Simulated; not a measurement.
# Li2AgAl, r2SCAN: a self-consistent calculation at fixed positions

Program: an electronic-structure code (development build), plane waves with its own PAW datasets. The cell matches entry 1509206 of the Crystallography Open Database, at 1.029 times its volume per atom.

## Input

Lengths are in Å, energies in eV and positions fractional. Keys for the starting density, mixing and convergence are left out.

```yaml
crystal:
  lattice:
    - [0.0, 3.205597, 3.205597]
    - [3.205597, 0.0, 3.205597]
    - [3.205597, 3.205597, 0.0]
  atoms:
    - { symbol: Li, position: [0.5, 0.5, 0.5] }
    - { symbol: Ag, position: [0.75, 0.75, 0.75] }
    - { symbol: Al, position: [0.0, 0.0, 0.0] }
    - { symbol: Li, position: [0.25, 0.25, 0.25] }
kpoints:
  mp_grid: { grid: [5, 5, 5], shift: [0.0, 0.0, 0.0] }
magnetization:
  spin_polarized: false
scf:
  occupations: { method: fermi_dirac, width: 0.0814 }
  lower_state_search: "off"
hamiltonian:
  pseudopotentials: { kind: paw }
  xc: r2scan
basis:
  ecutwfc: 500
```

## Result

- Free energy: -8555.4852 eV per cell, -2138.8713 eV per atom (its zero depends on the PAW datasets)
- Energy extrapolated to zero smearing: -8555.4636 eV per cell
- Valence electrons: 28
- k-points at the start of the run: 10
- Spin: not polarised

Electrons near each atom are the smooth valence density's integral over a sphere (radii in Å: Li 1.40, Ag 1.40, Al 1.40). The spheres may overlap, only waves up to 11 Å⁻¹ are summed, and the values aren't ionic charges.

| Atom | Electrons |
|---|---|
| Li 1 | 2.72 |
| Ag 2 | 18.14 |
| Al 3 | 1.93 |
| Li 4 | 2.71 |

Long-wave Fourier components of the smooth valence density, as the integral over the cell of the density times exp(-iG·r), in electrons:

| h k l | d, Å | Re | Im |
|---|---|---|---|
| 0 0 1 | 3.701 | -1.11 | 12.3 |
| 0 1 0 | 3.701 | -1.11 | 12.3 |
| 1 0 0 | 3.701 | -1.11 | 12.3 |
| 1 1 1 | 3.701 | -1.11 | -12.3 |
| 0 1 1 | 3.206 | -12.6 | 0.00 |
| 1 0 1 | 3.206 | -12.6 | 0.00 |
| 1 1 0 | 3.206 | -12.6 | 0.00 |
| 0 1 -1 | 2.267 | 12.8 | 0.00 |
| 1 0 -1 | 2.267 | 12.8 | 0.00 |
| 1 1 2 | 2.267 | 12.8 | 0.00 |
| 1 2 1 | 2.267 | 12.8 | 0.00 |
| 1 -1 0 | 2.267 | 12.8 | 0.00 |
| 2 1 1 | 2.267 | 12.8 | 0.00 |
| 0 1 2 | 1.933 | -1.61 | -6.44 |

This state isn't known to be the ground state.
